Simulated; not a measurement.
# BiO8Be2Ag, r2SCAN: a self-consistent calculation at fixed positions

Program: an electronic-structure code (development build), plane waves with its own PAW datasets. The cell is a known structure type with other elements put in, then strained and with its atoms displaced. It was generated, and needn't be a real material.

## Input

Lengths are in Å, energies in eV and positions fractional. Keys for the starting density, mixing and convergence are left out.

```yaml
crystal:
  lattice:
    - [0.139518, 5.007489, -0.073296]
    - [5.209772, 0.139518, 0.028616]
    - [2.641276, 2.658974, -5.667572]
  atoms:
    - { symbol: Bi, position: [0.494586, 0.498051, 0.005499] }
    - { symbol: O, position: [0.195377, 0.324384, 0.841126] }
    - { symbol: O, position: [0.677405, 0.056872, 0.145827] }
    - { symbol: O, position: [0.946642, 0.825616, 0.84793] }
    - { symbol: O, position: [0.191736, 0.787477, 0.149527] }
    - { symbol: Be, position: [0.994661, 0.99483, 0.000578] }
    - { symbol: O, position: [0.780221, 0.401596, 0.657468] }
    - { symbol: O, position: [0.587443, 0.437742, 0.33886] }
    - { symbol: O, position: [0.538568, 0.932909, 0.660598] }
    - { symbol: O, position: [0.063719, 0.215287, 0.338944] }
    - { symbol: Ag, position: [0.25232, 0.749066, 0.498702] }
    - { symbol: Be, position: [0.751914, 0.245627, 0.501671] }
kpoints:
  mp_grid: { grid: [4, 4, 3], shift: [0.5, 0.5, 0.0] }
magnetization:
  spin_polarized: false
scf:
  occupations: { method: fermi_dirac }
  lower_state_search: "off"
hamiltonian:
  pseudopotentials: { kind: paw }
  xc: r2scan
total_charge: -2
basis:
  ecutwfc: 500
```

## Result

- Free energy: -24723.7879 eV per cell, -2060.3157 eV per atom (its zero depends on the PAW datasets)
- Energy extrapolated to zero smearing: -24723.5511 eV per cell
- Valence electrons: 88
- k-points at the start of the run: 24
- Spin: not polarised

Electrons near each atom are the smooth valence density's integral over a sphere (radii in Å: Bi 1.40, O 0.95, Be 1.31, Ag 1.40). The spheres may overlap, only waves up to 11 Å⁻¹ are summed, and the values aren't ionic charges.

| Atom | Electrons |
|---|---|
| Bi 1 | 12.55 |
| O 2 | 5.51 |
| O 3 | 5.60 |
| O 4 | 5.55 |
| O 5 | 5.58 |
| Be 6 | 3.96 |
| O 7 | 5.56 |
| O 8 | 5.57 |
| O 9 | 5.54 |
| O 10 | 5.62 |
| Ag 11 | 17.78 |
| Be 12 | 4.75 |

Long-wave Fourier components of the smooth valence density, as its integral over the cell times exp(-iG·r), in electrons:

| h k l | d, Å | Re | Im |
|---|---|---|---|
| 0 0 1 | 5.643 | -3.78 | -0.32 |
| 0 1 0 | 4.748 | -6.83 | 9.64 |
| 0 1 1 | 4.703 | -6.45 | -9.13 |
| 1 0 1 | 4.624 | -6.37 | 11.0 |
| 1 0 0 | 4.521 | -7.24 | -11.0 |
| 1 1 1 | 3.708 | -5.60 | -0.26 |
| 1 -1 0 | 3.510 | -7.28 | 0.95 |
| 1 1 2 | 3.119 | 22.3 | -0.65 |
| 1 1 0 | 3.080 | 23.1 | 0.34 |
| 0 1 -1 | 3.067 | -0.41 | -5.99 |
| 1 0 2 | 3.051 | -1.09 | -3.72 |
| 0 1 2 | 3.031 | -0.47 | 6.78 |
| 1 -1 1 | 3.021 | 22.1 | 0.97 |
| 1 0 -1 | 2.963 | -0.36 | 5.09 |

This state isn't known to be the ground state.
